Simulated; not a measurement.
# V2Ti2O4, PBE +U: a self-consistent calculation at fixed positions

Program: an electronic-structure code (development build), plane waves with its own PAW datasets. The cell is a known structure type with other elements put in, at an estimated volume. It was generated, and needn't be a real material.

## Input

Lengths are in Å, energies in eV and positions fractional. Keys for the starting density, mixing and convergence are left out.

```yaml
crystal:
  lattice:
    - [6.21605499, 0.0, 0.0]
    - [0.0, 1.63248615, -2.70320124]
    - [-4.61177009, -6.10862898, 0.0]
  atoms:
    - { symbol: V, position: [0.0, 0.0, 0.0] }
    - { symbol: V, position: [0.5, 0.0, 0.5] }
    - { symbol: Ti, position: [0.0, 0.5, 0.5] }
    - { symbol: Ti, position: [0.5, 0.5, 0.0] }
    - { symbol: O, position: [0.22222, 0.88889, 0.88889] }
    - { symbol: O, position: [0.72222, 0.88889, 0.38889] }
    - { symbol: O, position: [0.27778, 0.11111, 0.61111] }
    - { symbol: O, position: [0.77778, 0.11111, 0.11111] }
kpoints:
  mp_grid: { grid: [4, 7, 4], shift: [0.0, 0.0, 0.0] }
magnetization:
  spin_polarized: true
scf:
  occupations: { method: fermi_dirac }
hamiltonian:
  pseudopotentials: { kind: paw }
  xc: pbe
  hubbard:
    projectors: all-electron-ortho-atomic
    sites:
      - { species: Ti, l: d, u_eff: 4.67 }
      - { species: V, l: d, u_eff: 3.48 }
      - { species: O, l: p, u_eff: 5.8 }
basis:
  ecutwfc: 420
```

## Result

- Free energy: -13081.9726 eV per cell, -1635.2466 eV per atom (its zero depends on the PAW datasets)
- Energy extrapolated to zero smearing: -13081.9515 eV per cell
- Valence electrons: 74
- k-points at the start of the run: 58 (the crystal's symmetry wasn't imposed)
- Spin: collinear
- Total spin moment of the cell: about 0.0 μB

Electrons near each atom are the smooth valence density's integral over a sphere (radii in Å: V 1.40, Ti 1.40, O 0.95). The spheres may overlap, only waves up to 11 Å⁻¹ are summed, and the values aren't ionic charges. The spin moments are the program's own, from other spheres that don't overlap.

| Atom | Electrons | Spin moment, μB |
|---|---|---|
| V 1 | 12.13 | 2.04 |
| V 2 | 12.13 | -2.04 |
| Ti 3 | 11.16 | 0.71 |
| Ti 4 | 11.16 | -0.71 |
| O 5 | 5.89 | -0.02 |
| O 6 | 5.89 | 0.02 |
| O 7 | 5.89 | 0.02 |
| O 8 | 5.89 | -0.02 |

Long-wave Fourier components of the smooth valence density, as its integral over the cell times exp(-iG·r), in electrons:

| h k l | d, Å | Re | Im |
|---|---|---|---|
| 1 0 -1 | 5.943 | -8.83 | 0.00 |
| 2 0 -2 | 2.971 | 21.7 | 0.00 |
| 0 1 0 | 2.703 | 15.1 | 0.00 |
| 1 0 1 | 2.703 | 15.3 | 0.00 |
| 0 1 -2 | 2.703 | 15.1 | 0.00 |
| 1 1 -1 | 2.615 | 30.6 | 0.00 |
| 0 0 2 | 2.615 | 30.8 | 0.00 |
| 1 -1 1 | 2.615 | 30.6 | 0.00 |
| 1 -1 -1 | 2.331 | 10.8 | 0.00 |
| 2 0 0 | 2.331 | 10.9 | 0.00 |
| 1 1 -3 | 2.331 | 10.8 | 0.00 |
| 2 1 -2 | 2.170 | -10.9 | 0.00 |
| 2 -1 0 | 2.170 | -10.9 | 0.00 |
| 1 0 -3 | 2.170 | -11.0 | 0.00 |

This state isn't known to be the ground state.
